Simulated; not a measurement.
# CsCrF4, a composed functional: a self-consistent calculation at fixed positions

Program: an electronic-structure code (development build), plane waves with its own PAW datasets. The cell is a known structure type with other elements put in, then strained and with its atoms displaced. It was generated, and needn't be a real material.

## Input

Lengths are in Å, energies in eV and positions fractional. Keys for the starting density, mixing and convergence are left out.

```yaml
crystal:
  lattice:
    - [3.78907, 0.003269, 0.012563]
    - [0.003269, 3.788724, -0.011816]
    - [0.021654, -0.020366, 6.562738]
  atoms:
    - { symbol: Cs, position: [0.459476, 0.551216, 0.527202] }
    - { symbol: Cr, position: [0.987366, 0.958531, 0.997413], spin: 3.0 }
    - { symbol: F, position: [0.452475, 0.021888, 0.019374] }
    - { symbol: F, position: [0.949271, 0.476227, 0.977382] }
    - { symbol: F, position: [0.989983, 0.04367, 0.28673] }
    - { symbol: F, position: [0.949769, 0.986544, 0.681447] }
kpoints:
  mp_grid: { grid: [3, 3, 2], shift: [0, 0, 0] }
magnetization:
  spin_polarized: true
scf:
  occupations: { method: gaussian, width: 0.025 }
hamiltonian:
  pseudopotentials: { kind: paw }
  xc:
    exchange: pbe
    correlation: pbe
    exx: { coeff: 0.151, omega: 0.106 }
basis:
  ecutwfc: 420
```

## Result

The hybrid ran on the mesh above. Its free energy and density were then corrected to a 5×5×3 mesh, by adding the change that a PBE run showed between the two meshes.

- Free energy: -12289.0628 eV per cell, -2048.1771 eV per atom (its zero depends on the PAW datasets)
- Valence electrons: 51
- k-points at the start of the run: 10
- Spin: collinear
- Total spin moment of the cell: about 3.0 μB

Electrons near each atom are the smooth valence density's integral over a sphere (radii in Å: Cs 1.40, Cr 1.40, F 0.96). The spheres may overlap, only waves up to 11 Å⁻¹ are summed, and the values aren't ionic charges. The spin moments are the program's own, from other spheres that don't overlap.

| Atom | Electrons | Spin moment, μB |
|---|---|---|
| Cs 1 | 6.74 | 0.00 |
| Cr 2 | 14.17 | 2.28 |
| F 3 | 6.80 | 0.04 |
| F 4 | 6.80 | 0.04 |
| F 5 | 6.72 | 0.01 |
| F 6 | 6.73 | 0.00 |

Long-wave Fourier components of the smooth valence density, as its integral over the cell times exp(-iG·r), in electrons:

| h k l | d, Å | Re | Im |
|---|---|---|---|
| 0 0 1 | 6.562 | 14.4 | 1.07 |
| 1 0 0 | 3.789 | 18.0 | 2.10 |
| 0 1 0 | 3.789 | 17.8 | 1.17 |
| 1 0 1 | 3.291 | 7.77 | 1.30 |
| 0 1 -1 | 3.290 | 11.2 | 2.02 |
| 0 0 2 | 3.281 | 15.1 | -2.48 |
| 0 1 1 | 3.272 | 6.79 | -2.18 |
| 1 0 -1 | 3.272 | 10.9 | 0.50 |
| 1 1 0 | 2.682 | 10.5 | 0.48 |
| 1 -1 0 | 2.677 | 10.5 | -0.49 |
| 1 0 2 | 2.489 | -1.11 | 0.88 |
| 0 1 -2 | 2.488 | -2.32 | 5.52 |
| 1 -1 1 | 2.486 | -5.50 | -6.09 |
| 1 1 1 | 2.482 | -8.78 | -0.87 |

This state isn't known to be the ground state.
